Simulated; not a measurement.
# Pd2Cl2B2F8, PBEsol: a self-consistent calculation at fixed positions

Program: an electronic-structure code (development build), plane waves with its own PAW datasets. The cell is a known structure type with other elements put in, at an estimated volume. It was generated, and needn't be a real material.

## Input

Lengths are in Å, energies in eV and positions fractional. Keys for the starting density, mixing and convergence are left out.

```yaml
crystal:
  lattice:
    - [4.83708862, 0.0, 0.0]
    - [0.0, 8.65179992, 0.0]
    - [0.0, 0.0, 4.38002589]
  atoms:
    - { symbol: Pd, position: [0.0, 0.70204, 0.9777] }
    - { symbol: Pd, position: [0.5, 0.29796, 0.4777] }
    - { symbol: Cl, position: [0.5, 0.51853, 0.9849] }
    - { symbol: Cl, position: [0.0, 0.48147, 0.4849] }
    - { symbol: B, position: [0.5, 0.8673, 0.403] }
    - { symbol: B, position: [0.0, 0.1327, 0.903] }
    - { symbol: F, position: [0.5, 0.8561, 0.1041] }
    - { symbol: F, position: [0.0, 0.1439, 0.6041] }
    - { symbol: F, position: [0.2811, 0.7988, 0.468] }
    - { symbol: F, position: [0.2189, 0.2012, 0.968] }
    - { symbol: F, position: [0.7189, 0.7988, 0.468] }
    - { symbol: F, position: [0.7811, 0.2012, 0.968] }
    - { symbol: F, position: [0.5, 0.0085, 0.477] }
    - { symbol: F, position: [0.0, 0.9915, 0.977] }
kpoints:
  mp_grid: { grid: [4, 2, 4], shift: [0.0, 0.0, 0.5] }
magnetization:
  spin_polarized: false
scf:
  occupations: { method: methfessel_paxton, width: 0.2077 }
  lower_state_search: "off"
hamiltonian:
  pseudopotentials: { kind: paw }
  xc: pbesol
basis:
  ecutwfc: 420
```

## Result

- Free energy: -22639.6835 eV per cell, -1617.1203 eV per atom (its zero depends on the PAW datasets)
- Energy extrapolated to zero smearing: -22639.6439 eV per cell
- Valence electrons: 112
- k-points at the start of the run: 12
- Spin: not polarised

Electrons near each atom are the smooth valence density's integral over a sphere (radii in Å: Pd 1.40, Cl 1.28, B 1.15, F 0.96). The spheres may overlap, only waves up to 11 Å⁻¹ are summed, and the values aren't ionic charges.

| Atom | Electrons |
|---|---|
| Pd 1 | 16.54 |
| Pd 2 | 16.54 |
| Cl 3 | 5.95 |
| Cl 4 | 5.95 |
| B 5 | 9.27 |
| B 6 | 9.27 |
| F 7 | 6.91 |
| F 8 | 6.91 |
| F 9 | 6.96 |
| F 10 | 6.96 |
| F 11 | 6.96 |
| F 12 | 6.96 |
| F 13 | 6.95 |
| F 14 | 6.95 |

Long-wave Fourier components of the smooth valence density, as its integral over the cell times exp(-iG·r), in electrons:

| h k l | d, Å | Re | Im |
|---|---|---|---|
| 0 1 0 | 8.652 | 11.1 | 0.00 |
| 0 2 0 | 4.326 | -24.9 | 0.00 |
| 1 1 0 | 4.222 | 0.00 | 9.37 |
| 1 -1 0 | 4.222 | 0.00 | -9.37 |
| 0 1 1 | 3.908 | 8.00 | 10.2 |
| 0 1 -1 | 3.908 | -8.00 | 10.2 |
| 1 0 1 | 3.247 | 25.2 | 13.6 |
| 1 0 -1 | 3.247 | 25.2 | -13.6 |
| 1 2 0 | 3.224 | 0.00 | -27.0 |
| 1 -2 0 | 3.224 | 0.00 | 27.0 |
| 0 2 1 | 3.078 | 12.3 | -19.6 |
| 0 2 -1 | 3.078 | -12.3 | -19.6 |
| 1 1 1 | 3.040 | 7.93 | 6.57 |
| 1 1 -1 | 3.040 | 7.93 | -6.57 |

This state isn't known to be the ground state.
